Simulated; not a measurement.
# Li2Hg8, PBE: a self-consistent calculation at fixed positions

Program: an electronic-structure code (development build), plane waves with its own PAW datasets. The cell is a known structure type with other elements put in, at an estimated volume. It was generated, and needn't be a real material.

## Input

Lengths are in Å, energies in eV and positions fractional. Keys for the starting density, mixing and convergence are left out.

```yaml
crystal:
  lattice:
    - [0.0, 6.071453, 0.0]
    - [5.924214, -3.035726, 0.0]
    - [-0.20453, 3.035726, -10.197291]
  atoms:
    - { symbol: Li, position: [0.9258, 0.75, 0.75] }
    - { symbol: Li, position: [0.0742, 0.25, 0.25] }
    - { symbol: Hg, position: [0.9698, 0.4509, 0.8035] }
    - { symbol: Hg, position: [0.3224, 0.0491, 0.6965] }
    - { symbol: Hg, position: [0.0302, 0.5491, 0.1965] }
    - { symbol: Hg, position: [0.6776, 0.9509, 0.3035] }
    - { symbol: Hg, position: [0.7493, 0.6467, 0.5765] }
    - { symbol: Hg, position: [0.6791, 0.8533, 0.9235] }
    - { symbol: Hg, position: [0.2507, 0.3533, 0.4235] }
    - { symbol: Hg, position: [0.3209, 0.1467, 0.0765] }
kpoints:
  mp_grid: { grid: [4, 3, 2], shift: [0.0, 0.5, 0.0] }
magnetization:
  spin_polarized: false
scf:
  occupations: { method: fermi_dirac }
  lower_state_search: "off"
hamiltonian:
  pseudopotentials: { kind: paw }
  xc: pbe
basis:
  ecutwfc: 420
```

## Result

- Free energy: -110914.7269 eV per cell, -11091.4727 eV per atom (its zero depends on the PAW datasets)
- Energy extrapolated to zero smearing: -110914.6420 eV per cell
- Valence electrons: 166
- k-points at the start of the run: 14
- Spin: not polarised

Electrons near each atom are the smooth valence density's integral over a sphere (radii in Å: Li 1.40, Hg 1.40). The spheres may overlap, only waves up to 11 Å⁻¹ are summed, and the values aren't ionic charges.

| Atom | Electrons |
|---|---|
| Li 1 | 3.74 |
| Li 2 | 3.74 |
| Hg 3 | 18.50 |
| Hg 4 | 18.50 |
| Hg 5 | 18.50 |
| Hg 6 | 18.50 |
| Hg 7 | 18.51 |
| Hg 8 | 18.51 |
| Hg 9 | 18.51 |
| Hg 10 | 18.51 |

Long-wave Fourier components of the smooth valence density, as its integral over the cell times exp(-iG·r), in electrons:

| h k l | d, Å | Re | Im |
|---|---|---|---|
| 1 0 0 | 5.235 | 8.04 | 0.00 |
| 1 -1 1 | 5.235 | 8.05 | 0.00 |
| 1 0 1 | 5.211 | -6.24 | 0.00 |
| 1 -1 0 | 5.211 | 6.23 | 0.00 |
| 0 1 -1 | 5.167 | 25.3 | 0.00 |
| 0 0 2 | 5.099 | -18.9 | 0.00 |
| 0 1 1 | 5.078 | 4.40 | 0.00 |
| 1 0 -1 | 4.249 | 11.3 | 0.00 |
| 1 -1 2 | 4.249 | -11.3 | 0.00 |
| 1 0 2 | 4.211 | -43.4 | 0.00 |
| 1 -1 -1 | 4.211 | -43.4 | 0.00 |
| 1 1 0 | 3.276 | -91.3 | 0.00 |
| 1 -2 1 | 3.276 | 91.3 | 0.00 |
| 1 0 -2 | 3.270 | -5.43 | 0.00 |

This state isn't known to be the ground state.
